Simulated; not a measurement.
# Mo2Pt3NiSi6, r2SCAN: a self-consistent calculation at fixed positions

Program: an electronic-structure code (development build), plane waves with its own PAW datasets. The cell is a crystal's, with a point defect. It was generated, and needn't be a real material.

## Input

Lengths are in Å, energies in eV and positions fractional. Keys for the starting density, mixing and convergence are left out.

```yaml
crystal:
  lattice:
    - [3.426512, -0.008079, 0.0033]
    - [-0.021218, 8.952232, 0.180734]
    - [0.005193, 0.10828, 5.484367]
  atoms:
    - { symbol: Mo, position: [0.001255, 0.616421, 0.995081] }
    - { symbol: Mo, position: [0.996051, 0.390075, 0.511424] }
    - { symbol: Pt, position: [0.502507, 0.021648, 0.009508] }
    - { symbol: Ni, position: [0.477984, 0.9586, 0.490543] }
    - { symbol: Pt, position: [0.025986, 0.290964, 0.013232] }
    - { symbol: Pt, position: [0.994316, 0.717355, 0.484948] }
    - { symbol: Si, position: [0.509172, 0.227569, 0.697546] }
    - { symbol: Si, position: [0.478274, 0.765308, 0.183592] }
    - { symbol: Si, position: [0.502254, 0.427108, 0.164027] }
    - { symbol: Si, position: [0.488917, 0.562384, 0.667347] }
    - { symbol: Si, position: [0.991918, 0.127901, 0.34928] }
    - { symbol: Si, position: [7.7e-05, 0.872433, 0.859688] }
kpoints:
  mp_grid: { grid: [5, 2, 4], shift: [0.0, 0.5, 0.5] }
magnetization:
  spin_polarized: false
scf:
  occupations: { method: fermi_dirac, width: 0.0619 }
  lower_state_search: "off"
hamiltonian:
  pseudopotentials: { kind: paw }
  xc: r2scan
basis:
  ecutwfc: 500
```

## Result

- Free energy: -57231.0903 eV per cell, -4769.2575 eV per atom (its zero depends on the PAW datasets)
- Energy extrapolated to zero smearing: -57231.0851 eV per cell
- Valence electrons: 124
- k-points at the start of the run: 20
- Spin: not polarised

Electrons near each atom are the smooth valence density's integral over a sphere (radii in Å: Mo 1.40, Pt 1.40, Ni 1.38, Si 1.40). The spheres may overlap, only waves up to 11 Å⁻¹ are summed, and the values aren't ionic charges.

| Atom | Electrons |
|---|---|
| Mo 1 | 13.17 |
| Mo 2 | 13.11 |
| Pt 3 | 17.38 |
| Ni 4 | 17.79 |
| Pt 5 | 17.60 |
| Pt 6 | 17.45 |
| Si 7 | 3.84 |
| Si 8 | 4.14 |
| Si 9 | 4.15 |
| Si 10 | 3.99 |
| Si 11 | 3.71 |
| Si 12 | 3.95 |

Long-wave Fourier components of the smooth valence density, as its integral over the cell times exp(-iG·r), in electrons:

| h k l | d, Å | Re | Im |
|---|---|---|---|
| 0 1 0 | 8.947 | 5.44 | 2.62 |
| 0 0 1 | 5.481 | -0.69 | -3.43 |
| 0 1 1 | 4.759 | -0.81 | -19.3 |
| 0 1 -1 | 4.593 | -2.09 | -15.0 |
| 0 2 0 | 4.473 | 3.51 | 5.23 |
| 0 2 1 | 3.535 | -0.94 | -13.2 |
| 1 0 0 | 3.426 | 12.4 | -3.36 |
| 0 2 -1 | 3.400 | -1.43 | -14.6 |
| 1 -1 0 | 3.205 | -37.7 | 0.10 |
| 1 1 0 | 3.195 | -39.9 | -2.71 |
| 0 3 0 | 2.982 | 38.9 | 3.58 |
| 1 0 1 | 2.908 | 2.32 | -0.14 |
| 1 0 -1 | 2.903 | 2.92 | -0.65 |
| 1 -1 -1 | 2.782 | 2.50 | 6.38 |

This state isn't known to be the ground state.
